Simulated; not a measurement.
# Hg3Au2S8K2, r2SCAN: a self-consistent calculation at fixed positions

Program: an electronic-structure code (development build), plane waves with its own PAW datasets. The cell is a known structure type with other elements put in, then strained and with its atoms displaced. It was generated, and needn't be a real material.

## Input

Lengths are in Å, energies in eV and positions fractional. Keys for the starting density, mixing and convergence are left out.

```yaml
crystal:
  lattice:
    - [4.679686, 4.080868, 0.002217]
    - [4.715795, -4.122306, -0.000891]
    - [0.76369, -0.006954, -9.453357]
  atoms:
    - { symbol: Hg, position: [0.645393, 0.364458, 0.518815] }
    - { symbol: Hg, position: [0.126739, 0.848611, 0.513666] }
    - { symbol: Hg, position: [0.492735, 0.529029, 0.009197] }
    - { symbol: Au, position: [0.115788, 0.420654, 0.257197] }
    - { symbol: Au, position: [0.575326, 0.859911, 0.714709] }
    - { symbol: S, position: [0.244736, 0.253366, 0.460142] }
    - { symbol: S, position: [0.693708, 0.791897, 0.532072] }
    - { symbol: S, position: [0.26457, 0.278009, 0.074135] }
    - { symbol: S, position: [0.730172, 0.711456, 0.916901] }
    - { symbol: S, position: [0.770222, 0.376425, 0.245838] }
    - { symbol: S, position: [0.603048, 0.242199, 0.744233] }
    - { symbol: S, position: [0.160535, 0.767182, 0.265281] }
    - { symbol: S, position: [0.218959, 0.863294, 0.765809] }
    - { symbol: K, position: [0.637644, 0.956714, 0.221065] }
    - { symbol: K, position: [0.042416, 0.339896, 0.770855] }
kpoints:
  mp_grid: { grid: [3, 3, 2], shift: [0.0, 0.0, 0.5] }
magnetization:
  spin_polarized: false
scf:
  occupations: { method: fermi_dirac }
  lower_state_search: "off"
hamiltonian:
  pseudopotentials: { kind: paw }
  xc: r2scan
basis:
  ecutwfc: 500
```

## Result

- Free energy: -78139.2081 eV per cell, -5209.2805 eV per atom (its zero depends on the PAW datasets)
- Energy extrapolated to zero smearing: -78138.9957 eV per cell
- Valence electrons: 164
- k-points at the start of the run: 9
- Spin: not polarised

Electrons near each atom are the smooth valence density's integral over a sphere (radii in Å: Hg 1.40, Au 1.40, S 1.32, K 1.40). The spheres may overlap, only waves up to 11 Å⁻¹ are summed, and the values aren't ionic charges.

| Atom | Electrons |
|---|---|
| Hg 1 | 18.68 |
| Hg 2 | 18.60 |
| Hg 3 | 18.96 |
| Au 4 | 18.48 |
| Au 5 | 18.69 |
| S 6 | 5.33 |
| S 7 | 6.15 |
| S 8 | 5.68 |
| S 9 | 5.70 |
| S 10 | 5.40 |
| S 11 | 5.43 |
| S 12 | 5.40 |
| S 13 | 5.38 |
| K 14 | 7.86 |
| K 15 | 7.87 |

Long-wave Fourier components of the smooth valence density, as its integral over the cell times exp(-iG·r), in electrons:

| h k l | d, Å | Re | Im |
|---|---|---|---|
| 0 0 1 | 9.454 | -22.0 | 2.43 |
| 0 1 0 | 6.197 | -19.9 | 4.78 |
| 1 0 0 | 6.144 | -18.3 | -0.69 |
| 0 1 1 | 5.316 | -33.8 | 19.1 |
| 1 0 1 | 5.279 | -30.0 | -22.2 |
| 0 1 -1 | 5.060 | -3.67 | -20.3 |
| 1 0 -1 | 5.033 | -0.19 | 17.2 |
| 0 0 2 | 4.727 | 1.15 | -12.4 |
| 1 1 0 | 4.682 | 4.53 | -5.01 |
| 1 1 1 | 4.337 | 2.84 | 0.92 |
| 1 -1 0 | 4.101 | 0.59 | 4.21 |
| 1 1 -1 | 4.068 | -26.8 | -6.40 |
| 0 1 2 | 3.860 | -11.6 | -1.60 |
| 1 0 2 | 3.845 | -10.8 | 13.6 |

This state isn't known to be the ground state.
